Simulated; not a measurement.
# TbAs, PBE: a self-consistent calculation at fixed positions

Program: an electronic-structure code (development build), plane waves with its own PAW datasets. The cell is strained, with displaced atoms. It was generated, and needn't be a real material.

## Input

Lengths are in Å, energies in eV and positions fractional. Keys for the starting density, mixing and convergence are left out.

```yaml
crystal:
  lattice:
    - [0.079999, 2.820828, 2.794532]
    - [3.006187, -0.052172, 2.926703]
    - [2.928706, 2.875517, 0.02531]
  atoms:
    - { symbol: Tb, position: [0.512851, 0.490269, 0.539239], spin: 6, spin_axis: [1.0, 0.0, 0.0] }
    - { symbol: As, position: [0.03849, 0.974687, 0.035359] }
kpoints:
  mp_grid: { grid: [6, 5, 5], shift: [0.5, 0.5, 0.0] }
magnetization:
  noncollinear: true
  spin_orbit: false
  spin_spiral: { q: [0.5, 0.0, 0.0] }
scf:
  occupations: { method: fermi_dirac }
hamiltonian:
  pseudopotentials: { kind: paw }
  xc: pbe
basis:
  ecutwfc: 420
```

## Result

- Free energy: -14802.8307 eV per cell, -7401.4154 eV per atom (its zero depends on the PAW datasets)
- Energy extrapolated to zero smearing: -14802.7573 eV per cell
- Valence electrons: 34
- k-points at the start of the run: 75
- Spin: spinor wavefunctions

Electrons near each atom are the smooth valence density's integral over a sphere (radii in Å: Tb 1.40, As 1.40). The spheres may overlap, only waves up to 11 Å⁻¹ are summed, and the values aren't ionic charges. The spin moments are the program's own, under a smooth weight round each atom that overlaps its neighbours', so an atom can show some of a neighbour's spin and they needn't add up to the total. Each is in the spiral's frame at its atom.

| Atom | Electrons | Spin moment (x, y, z), μB |
|---|---|---|
| Tb 1 | 16.76 | 5.68, 0.00, 0.00 |
| As 2 | 14.28 | 0.00, 0.00, 0.00 |

Long-wave Fourier components of the smooth valence density, as its integral over the cell times exp(-iG·r), in electrons:

| h k l | d, Å | Re | Im |
|---|---|---|---|
| 0 1 0 | 3.429 | -1.75 | 0.98 |
| 1 1 1 | 3.346 | -1.66 | 0.01 |
| 0 0 1 | 3.309 | -1.47 | 0.64 |
| 1 0 0 | 3.225 | -1.80 | -1.57 |
| 0 1 1 | 2.924 | 21.0 | -2.70 |
| 1 0 1 | 2.873 | 19.3 | -7.97 |
| 1 1 0 | 2.843 | 20.7 | -1.02 |
| 1 2 1 | 2.096 | 15.3 | -2.73 |
| 0 1 -1 | 2.060 | 14.3 | 5.12 |
| 1 1 2 | 2.052 | 13.2 | -7.54 |
| 1 -1 0 | 2.047 | 14.5 | -3.95 |
| 1 0 -1 | 1.985 | 14.5 | 1.11 |
| 2 1 1 | 1.984 | 13.1 | -6.22 |
| 0 2 1 | 1.788 | -0.20 | 1.41 |

This state isn't known to be the ground state. An open f shell has many self-consistent states, and a run often ends in a higher one.
